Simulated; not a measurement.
# Ho2Ga6, r2SCAN: a self-consistent calculation at fixed positions

Program: an electronic-structure code (development build), plane waves with its own PAW datasets. The cell matches entry 1522286 of the Crystallography Open Database, at 0.975 times its volume per atom.

## Input

Lengths are in Å, energies in eV and positions fractional. Keys for the starting density, mixing and convergence are left out.

```yaml
crystal:
  lattice:
    - [4.19090461, 4.19090461, 0.0]
    - [0.0, 4.19090461, 4.19090461]
    - [4.19090461, 0.0, 4.19090461]
  atoms:
    - { symbol: Ho, position: [0.0, 0.0, 0.0], spin: 4.0 }
    - { symbol: Ho, position: [0.5, 0.5, 0.5], spin: 4.0 }
    - { symbol: Ga, position: [0.0, 0.5, 0.0] }
    - { symbol: Ga, position: [0.5, 0.0, 0.5] }
    - { symbol: Ga, position: [0.0, 0.0, 0.5] }
    - { symbol: Ga, position: [0.5, 0.5, 0.0] }
    - { symbol: Ga, position: [0.0, 0.5, 0.5] }
    - { symbol: Ga, position: [0.5, 0.0, 0.0] }
kpoints:
  mp_grid: { grid: [4, 4, 4], shift: [0.0, 0.0, 0.0] }
magnetization:
  spin_polarized: true
scf:
  occupations: { method: tetrahedron }
hamiltonian:
  pseudopotentials: { kind: paw }
  xc: r2scan
basis:
  ecutwfc: 500
```

## Result

- Free energy: -45409.8867 eV per cell, -5676.2358 eV per atom (its zero depends on the PAW datasets)
- Valence electrons: 120
- k-points at the start of the run: 36 (the crystal's symmetry wasn't imposed)
- Spin: collinear
- Total spin moment of the cell: about 7.9 μB

Electrons near each atom are the smooth valence density's integral over a sphere (radii in Å: Ho 1.40, Ga 1.40). The spheres may overlap, only waves up to 11 Å⁻¹ are summed, and the values aren't ionic charges. The spin moments are the program's own, from other spheres that don't overlap.

| Atom | Electrons | Spin moment, μB |
|---|---|---|
| Ho 1 | 18.94 | 3.97 |
| Ho 2 | 18.94 | 3.97 |
| Ga 3 | 12.02 | -0.01 |
| Ga 4 | 12.02 | -0.01 |
| Ga 5 | 12.02 | -0.01 |
| Ga 6 | 12.02 | -0.01 |
| Ga 7 | 12.02 | -0.01 |
| Ga 8 | 12.02 | -0.01 |

Long-wave Fourier components of the smooth valence density, as its integral over the cell times exp(-iG·r), in electrons:

| h k l | d, Å | Re | Im |
|---|---|---|---|
| 0 1 1 | 4.191 | 11.4 | 0.00 |
| 1 0 1 | 4.191 | 11.4 | 0.00 |
| 1 1 0 | 4.191 | 11.4 | 0.00 |
| 0 1 -1 | 2.963 | 8.38 | 0.00 |
| 1 0 -1 | 2.963 | 8.38 | 0.00 |
| 1 1 2 | 2.963 | 8.38 | 0.00 |
| 1 -1 0 | 2.963 | 8.38 | 0.00 |
| 1 2 1 | 2.963 | 8.38 | 0.00 |
| 2 1 1 | 2.963 | 8.38 | 0.00 |
| 0 0 2 | 2.420 | 70.2 | 0.00 |
| 0 2 0 | 2.420 | 70.2 | 0.00 |
| 2 0 0 | 2.420 | 70.2 | 0.00 |
| 2 2 2 | 2.420 | 70.2 | 0.00 |
| 0 2 2 | 2.095 | 62.5 | 0.00 |

This state isn't known to be the ground state. An open f shell has many self-consistent states, and a run often ends in a higher one.
